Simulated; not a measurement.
# Ge2BLi4, PBE: a self-consistent calculation at fixed positions

Program: an electronic-structure code (development build), plane waves with its own PAW datasets. The cell is strained, with displaced atoms. It was generated, and needn't be a real material.

## Input

Lengths are in Å, energies in eV and positions fractional. Keys for the starting density, mixing and convergence are left out.

```yaml
crystal:
  lattice:
    - [4.385063, -0.02956, 0.035422]
    - [-2.218132, 3.864641, -0.109169]
    - [-2.152569, 1.153482, 5.879495]
  atoms:
    - { symbol: Ge, position: [0.437557, 0.61179, 0.224601] }
    - { symbol: Ge, position: [0.251002, 0.716859, 0.796357] }
    - { symbol: B, position: [0.113109, 0.897747, 0.353088] }
    - { symbol: Li, position: [0.820706, 0.155283, 0.509026] }
    - { symbol: Li, position: [0.702648, 0.303638, 0.109845] }
    - { symbol: Li, position: [0.995356, 0.990269, 0.005088] }
    - { symbol: Li, position: [0.529266, 0.455823, 0.629219] }
kpoints:
  mp_grid: { grid: [5, 5, 3], shift: [0.5, 0.0, 0.5] }
magnetization:
  spin_polarized: false
scf:
  occupations: { method: fermi_dirac, width: 0.0231 }
  lower_state_search: "off"
hamiltonian:
  pseudopotentials: { kind: paw }
  xc: pbe
basis:
  ecutwfc: 420
```

## Result

- Free energy: -9563.4797 eV per cell, -1366.2114 eV per atom (its zero depends on the PAW datasets)
- Energy extrapolated to zero smearing: -9563.4764 eV per cell
- Valence electrons: 43
- k-points at the start of the run: 38
- Spin: not polarised

Electrons near each atom are the smooth valence density's integral over a sphere (radii in Å: Ge 1.40, B 1.15, Li 1.40). The spheres may overlap, only waves up to 11 Å⁻¹ are summed, and the values aren't ionic charges.

| Atom | Electrons |
|---|---|
| Ge 1 | 12.93 |
| Ge 2 | 12.88 |
| B 3 | 2.30 |
| Li 4 | 2.70 |
| Li 5 | 2.85 |
| Li 6 | 2.98 |
| Li 7 | 2.86 |

Long-wave Fourier components of the smooth valence density, as its integral over the cell times exp(-iG·r), in electrons:

| h k l | d, Å | Re | Im |
|---|---|---|---|
| 0 0 1 | 5.922 | 4.34 | -1.97 |
| 0 1 0 | 3.797 | -8.50 | 14.6 |
| 1 -1 -1 | 3.716 | -7.54 | 14.1 |
| 1 0 0 | 3.697 | -8.32 | -11.8 |
| 1 -1 0 | 3.566 | -3.88 | 9.55 |
| 1 0 -1 | 3.497 | -6.27 | -10.9 |
| 0 1 1 | 3.469 | -4.02 | 7.84 |
| 0 1 -1 | 2.979 | 2.13 | 0.32 |
| 0 0 2 | 2.961 | -13.7 | -0.40 |
| 1 0 1 | 2.868 | 5.50 | 3.54 |
| 1 -1 -2 | 2.848 | 3.09 | -1.55 |
| 1 -1 1 | 2.655 | 3.51 | -10.1 |
| 1 0 -2 | 2.605 | 3.51 | 7.43 |
| 0 1 2 | 2.550 | 4.62 | -10.4 |

This state isn't known to be the ground state.
